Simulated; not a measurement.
# F6CuSn, PBE with spin-orbit coupling: a self-consistent calculation at fixed positions

Program: an electronic-structure code (development build), plane waves with its own PAW datasets. The cell is strained, with displaced atoms. It was generated, and needn't be a real material.

## Input

Lengths are in Å, energies in eV and positions fractional. Keys for the starting density, mixing and convergence are left out.

```yaml
crystal:
  lattice:
    - [2.592101, 4.634088, -0.080281]
    - [-2.637583, 4.660347, -0.046549]
    - [-2.652713, 1.496443, 4.59297]
  atoms:
    - { symbol: F, position: [0.418579, 0.574336, 0.257909] }
    - { symbol: F, position: [0.038803, 0.198568, 0.242096] }
    - { symbol: F, position: [0.786574, 0.798883, 0.237888] }
    - { symbol: F, position: [0.586397, 0.446282, 0.730182] }
    - { symbol: F, position: [0.978361, 0.816005, 0.743387] }
    - { symbol: F, position: [0.178939, 0.235098, 0.726142] }
    - { symbol: Cu, position: [0.513974, 0.95242, 0.532091], spin: 1, spin_axis: [0.01375, -0.70824, -0.70584] }
    - { symbol: Sn, position: [0.960568, 0.051006, 0.98207] }
kpoints:
  mp_grid: { grid: [4, 5, 4], shift: [0.0, 0.0, 0.5] }
magnetization:
  noncollinear: true
  spin_orbit: true
scf:
  occupations: { method: fermi_dirac }
hamiltonian:
  pseudopotentials: { kind: paw_fr }
  xc: pbe
basis:
  ecutwfc: 420
```

## Result

- Free energy: -17499.4818 eV per cell, -2187.4352 eV per atom (its zero depends on the PAW datasets)
- Energy extrapolated to zero smearing: -17499.4151 eV per cell
- Valence electrons: 75
- k-points at the start of the run: 80
- Spin: spinor wavefunctions
- Total spin moment of the cell: about (-0.2, -0.7, -0.7) μB

Electrons near each atom are the smooth valence density's integral over a sphere (radii in Å: F 0.96, Cu 1.40, Sn 1.40). The spheres may overlap, only waves up to 11 Å⁻¹ are summed, and the values aren't ionic charges. The spin moments are the program's own, under a smooth weight round each atom that overlaps its neighbours', so an atom can show some of a neighbour's spin and they needn't add up to the total.

| Atom | Electrons | Spin moment (x, y, z), μB |
|---|---|---|
| F 1 | 6.62 | -0.01, -0.05, -0.05 |
| F 2 | 6.65 | -0.01, -0.04, -0.04 |
| F 3 | 6.65 | -0.01, -0.04, -0.04 |
| F 4 | 6.79 | 0.00, -0.02, -0.02 |
| F 5 | 6.61 | -0.02, -0.06, -0.06 |
| F 6 | 6.65 | -0.01, -0.04, -0.04 |
| Cu 7 | 17.66 | -0.12, -0.44, -0.43 |
| Sn 8 | 12.74 | 0.00, 0.00, 0.00 |

Long-wave Fourier components of the smooth valence density, as its integral over the cell times exp(-iG·r), in electrons:

| h k l | d, Å | Re | Im |
|---|---|---|---|
| 0 0 1 | 4.596 | -7.27 | 4.29 |
| 1 1 0 | 4.440 | -1.87 | -5.38 |
| 0 1 1 | 4.341 | 0.20 | -3.67 |
| 1 0 0 | 4.278 | -0.72 | 3.76 |
| 1 0 -1 | 3.835 | 22.5 | 2.43 |
| 0 1 0 | 3.817 | 19.5 | 1.93 |
| 1 1 1 | 3.803 | 20.0 | 1.86 |
| 1 1 -1 | 2.806 | 23.2 | 3.52 |
| 0 1 2 | 2.750 | 23.3 | -2.57 |
| 1 0 1 | 2.712 | 23.0 | 0.66 |
| 1 2 1 | 2.677 | 11.0 | 2.20 |
| 2 1 0 | 2.653 | 4.73 | 2.88 |
| 1 -1 -1 | 2.615 | 3.66 | 1.09 |
| 1 0 -2 | 2.383 | -10.1 | -2.89 |

This state isn't known to be the ground state.
